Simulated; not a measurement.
# GeW2, r2SCAN: a self-consistent calculation at fixed positions

Program: an electronic-structure code (development build), plane waves with its own PAW datasets. The cell is a known structure type with other elements put in, at an estimated volume. It was generated, and needn't be a real material.

## Input

Lengths are in Å, energies in eV and positions fractional. Keys for the starting density, mixing and convergence are left out.

```yaml
crystal:
  lattice:
    - [1.623389, 2.811788, 0.0]
    - [-1.623389, 2.811788, 0.0]
    - [0.0, 0.0, 5.259307]
  atoms:
    - { symbol: Ge, position: [0.0, 0.0, 0.0] }
    - { symbol: W, position: [0.3333, 0.3334, 0.25] }
    - { symbol: W, position: [0.3334, 0.3333, 0.75] }
kpoints:
  mp_grid: { grid: [6, 6, 4], shift: [0.0, 0.0, 0.5] }
magnetization:
  spin_polarized: false
scf:
  occupations: { method: fermi_dirac }
  lower_state_search: "off"
hamiltonian:
  pseudopotentials: { kind: paw }
  xc: r2scan
basis:
  ecutwfc: 500
```

## Result

- Free energy: -25090.8382 eV per cell, -8363.6127 eV per atom (its zero depends on the PAW datasets)
- Energy extrapolated to zero smearing: -25090.8004 eV per cell
- Valence electrons: 42
- k-points at the start of the run: 42
- Spin: not polarised

Electrons near each atom are the smooth valence density's integral over a sphere (radii in Å: Ge 1.40, W 1.40). The spheres may overlap, only waves up to 11 Å⁻¹ are summed, and the values aren't ionic charges.

| Atom | Electrons |
|---|---|
| Ge 1 | 14.93 |
| W 2 | 12.88 |
| W 3 | 12.88 |

Long-wave Fourier components of the smooth valence density, as its integral over the cell times exp(-iG·r), in electrons:

| h k l | d, Å | Re | Im |
|---|---|---|---|
| 0 0 1 | 5.259 | 12.3 | 0.00 |
| 0 1 0 | 2.812 | 2.54 | -11.8 |
| 1 0 0 | 2.812 | 2.54 | -11.8 |
| 1 1 0 | 2.812 | 2.55 | 11.8 |
| 0 0 2 | 2.630 | -3.45 | 0.00 |
| 0 1 1 | 2.480 | 8.57 | -0.11 |
| 0 1 -1 | 2.480 | 8.57 | -0.11 |
| 1 0 1 | 2.480 | 8.57 | -0.11 |
| 1 0 -1 | 2.480 | 8.57 | -0.11 |
| 1 1 1 | 2.480 | 8.57 | 0.11 |
| 1 1 -1 | 2.480 | 8.57 | 0.11 |
| 0 1 2 | 1.921 | 10.6 | 6.14 |
| 0 1 -2 | 1.921 | 10.6 | 6.14 |
| 1 0 2 | 1.921 | 10.6 | 6.14 |

This state isn't known to be the ground state.
